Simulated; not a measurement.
# EuIn3, a composed functional: a self-consistent calculation at fixed positions

Program: an electronic-structure code (development build), plane waves with its own PAW datasets. The cell is a known structure type with other elements put in, at an estimated volume. It was generated, and needn't be a real material.

## Input

Lengths are in Å, energies in eV and positions fractional. Keys for the starting density, mixing and convergence are left out.

```yaml
crystal:
  lattice:
    - [4.557946, 0.0, 0.0]
    - [0.0, 4.557946, 0.0]
    - [0.0, 0.0, 4.557946]
  atoms:
    - { symbol: Eu, position: [0.0, 0.0, 0.0] }
    - { symbol: In, position: [0.0, 0.5, 0.5] }
    - { symbol: In, position: [0.5, 0.0, 0.5] }
    - { symbol: In, position: [0.5, 0.5, 0.0] }
kpoints:
  mp_grid: { grid: [4, 4, 4], shift: [0.0, 0.0, 0.0] }
magnetization:
  spin_polarized: false
scf:
  occupations: { method: fermi_dirac }
  lower_state_search: "off"
hamiltonian:
  pseudopotentials: { kind: paw }
  xc: { exchange: { pbe: 0.49, rpw86: 0.51 }, correlation: lyp }
basis:
  ecutwfc: 420
```

## Result

- Free energy: -25642.2196 eV per cell, -6410.5549 eV per atom (its zero depends on the PAW datasets)
- Energy extrapolated to zero smearing: -25642.0064 eV per cell
- Valence electrons: 56
- k-points at the start of the run: 10
- Spin: not polarised

Electrons near each atom are the smooth valence density's integral over a sphere (radii in Å: Eu 1.40, In 1.40). The spheres may overlap, only waves up to 11 Å⁻¹ are summed, and the values aren't ionic charges.

| Atom | Electrons |
|---|---|
| Eu 1 | 14.88 |
| In 2 | 11.58 |
| In 3 | 11.58 |
| In 4 | 11.58 |

Long-wave Fourier components of the smooth valence density, as its integral over the cell times exp(-iG·r), in electrons:

| h k l | d, Å | Re | Im |
|---|---|---|---|
| 0 0 1 | 4.558 | 2.86 | 0.00 |
| 0 1 0 | 4.558 | 2.86 | 0.00 |
| 1 0 0 | 4.558 | 2.86 | 0.00 |
| 0 1 1 | 3.223 | 2.10 | 0.00 |
| 0 1 -1 | 3.223 | 2.10 | 0.00 |
| 1 0 1 | 3.223 | 2.10 | 0.00 |
| 1 0 -1 | 3.223 | 2.10 | 0.00 |
| 1 1 0 | 3.223 | 2.10 | 0.00 |
| 1 -1 0 | 3.223 | 2.10 | 0.00 |
| 1 1 1 | 2.631 | 28.4 | 0.00 |
| 1 1 -1 | 2.631 | 28.4 | 0.00 |
| 1 -1 1 | 2.631 | 28.4 | 0.00 |
| 1 -1 -1 | 2.631 | 28.4 | 0.00 |
| 0 0 2 | 2.279 | 24.0 | 0.00 |

A later search on this cell and these settings reached a state 11 meV per atom lower, so the state above isn't the ground state.
